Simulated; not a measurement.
# PdI2Cs2Br4, r2SCAN: a self-consistent calculation at fixed positions

Program: an electronic-structure code (development build), plane waves with its own PAW datasets. The cell is strained, with displaced atoms. It was generated, and needn't be a real material.

## Input

Lengths are in Å, energies in eV and positions fractional. Keys for the starting density, mixing and convergence are left out.

```yaml
crystal:
  lattice:
    - [-4.418266, 3.898898, 4.467727]
    - [4.259485, -4.218116, 4.617644]
    - [4.536241, 4.336091, -4.766014]
  atoms:
    - { symbol: Pd, position: [0.99965, 0.9944, 0.996618] }
    - { symbol: I, position: [0.364642, 0.347708, 0.012936] }
    - { symbol: I, position: [0.675535, 0.671879, 0.034244] }
    - { symbol: Cs, position: [0.749839, 0.255355, 0.50615] }
    - { symbol: Cs, position: [0.224614, 0.753958, 0.471625] }
    - { symbol: Br, position: [0.16928, 0.182707, 0.378875] }
    - { symbol: Br, position: [0.169757, 0.753861, 0.951862] }
    - { symbol: Br, position: [0.806684, 0.797686, 0.581862] }
    - { symbol: Br, position: [0.809141, 0.195779, 0.968797] }
kpoints:
  mp_grid: { grid: [3, 3, 3], shift: [0.5, 0.0, 0.0] }
magnetization:
  spin_polarized: false
scf:
  occupations: { method: fermi_dirac }
  lower_state_search: "off"
hamiltonian:
  pseudopotentials: { kind: paw }
  xc: r2scan
basis:
  ecutwfc: 500
```

## Result

- Free energy: -44594.5385 eV per cell, -4954.9487 eV per atom (its zero depends on the PAW datasets)
- Energy extrapolated to zero smearing: -44594.5380 eV per cell
- Valence electrons: 98
- k-points at the start of the run: 14
- Spin: not polarised

Electrons near each atom are the smooth valence density's integral over a sphere (radii in Å: Pd 1.40, I 1.40, Cs 1.40, Br 1.40). The spheres may overlap, only waves up to 11 Å⁻¹ are summed, and the values aren't ionic charges.

| Atom | Electrons |
|---|---|
| Pd 1 | 17.39 |
| I 2 | 15.02 |
| I 3 | 15.02 |
| Cs 4 | 6.68 |
| Cs 5 | 6.68 |
| Br 6 | 6.17 |
| Br 7 | 6.12 |
| Br 8 | 6.09 |
| Br 9 | 6.19 |

Long-wave Fourier components of the smooth valence density, as the integral over the cell of the density times exp(-iG·r), in electrons:

| h k l | d, Å | Re | Im |
|---|---|---|---|
| 1 0 -1 | 6.416 | 4.93 | -1.67 |
| 0 1 -1 | 6.314 | 3.36 | -1.59 |
| 0 1 0 | 6.209 | 6.60 | 2.14 |
| 0 0 1 | 6.082 | 33.8 | -3.20 |
| 1 -1 0 | 5.926 | 34.1 | -2.82 |
| 1 0 0 | 5.885 | 10.1 | 2.84 |
| 1 1 -1 | 4.532 | 13.5 | 0.71 |
| 1 -1 -1 | 4.395 | 34.8 | 5.27 |
| 1 -1 1 | 4.109 | 34.1 | -5.75 |
| 1 1 -2 | 3.772 | 15.7 | -2.91 |
| 1 0 -2 | 3.682 | -6.80 | -3.16 |
| 0 2 -1 | 3.651 | 12.8 | -1.13 |
| 0 1 -2 | 3.574 | -3.39 | -3.35 |
| 2 0 -1 | 3.551 | 16.0 | 2.04 |

This state isn't known to be the ground state.
